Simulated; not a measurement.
# PrS2Cs, PBE: a self-consistent calculation at fixed positions

Program: an electronic-structure code (development build), plane waves with its own PAW datasets. The cell is a known structure type with other elements put in, then strained and with its atoms displaced. It was generated, and needn't be a real material.

## Input

Lengths are in Å, energies in eV and positions fractional. Keys for the starting density, mixing and convergence are left out.

```yaml
crystal:
  lattice:
    - [4.344748, 0.076313, -0.102436]
    - [-2.106285, 3.588433, 0.12438]
    - [-2.335567, 1.323462, 7.56037]
  atoms:
    - { symbol: Pr, position: [0.510204, 0.467159, 0.50884] }
    - { symbol: S, position: [0.239054, 0.768487, 0.695188] }
    - { symbol: S, position: [0.7573, 0.22615, 0.29092] }
    - { symbol: Cs, position: [0.986234, 0.981897, 0.001696] }
kpoints:
  mp_grid: { grid: [5, 5, 3], shift: [0.5, 0.5, 0.0] }
magnetization:
  spin_polarized: false
scf:
  occupations: { method: fermi_dirac }
  lower_state_search: "off"
hamiltonian:
  pseudopotentials: { kind: paw }
  xc: pbe
basis:
  ecutwfc: 420
```

## Result

- Free energy: -14415.6838 eV per cell, -3603.9209 eV per atom (its zero depends on the PAW datasets)
- Energy extrapolated to zero smearing: -14415.4256 eV per cell
- Valence electrons: 34
- k-points at the start of the run: 38
- Spin: not polarised

Electrons near each atom are the smooth valence density's integral over a sphere (radii in Å: Pr 1.40, S 1.32, Cs 1.40). The spheres may overlap, only waves up to 11 Å⁻¹ are summed, and the values aren't ionic charges.

| Atom | Electrons |
|---|---|
| Pr 1 | 10.37 |
| S 2 | 5.40 |
| S 3 | 5.33 |
| Cs 4 | 6.74 |

Long-wave Fourier components of the smooth valence density, as its integral over the cell times exp(-iG·r), in electrons:

| h k l | d, Å | Re | Im |
|---|---|---|---|
| 0 0 1 | 7.473 | -6.87 | 0.36 |
| 0 0 2 | 3.737 | 5.51 | -1.43 |
| 1 0 0 | 3.719 | -2.47 | 0.84 |
| 1 -1 -1 | 3.651 | -1.89 | 1.41 |
| 1 0 -1 | 3.609 | 4.22 | 0.56 |
| 0 1 0 | 3.553 | -1.73 | -0.94 |
| 0 1 1 | 3.490 | 3.90 | 1.03 |
| 1 -1 0 | 3.419 | 3.70 | -1.85 |
| 1 -1 -2 | 3.158 | 14.7 | -1.48 |
| 1 0 1 | 3.106 | 14.5 | -0.15 |
| 0 1 -1 | 2.986 | 13.2 | 1.65 |
| 1 0 -2 | 2.923 | 0.07 | -0.16 |
| 0 1 2 | 2.877 | -0.33 | -0.03 |
| 1 -1 1 | 2.753 | -0.08 | 1.61 |

This state isn't known to be the ground state.
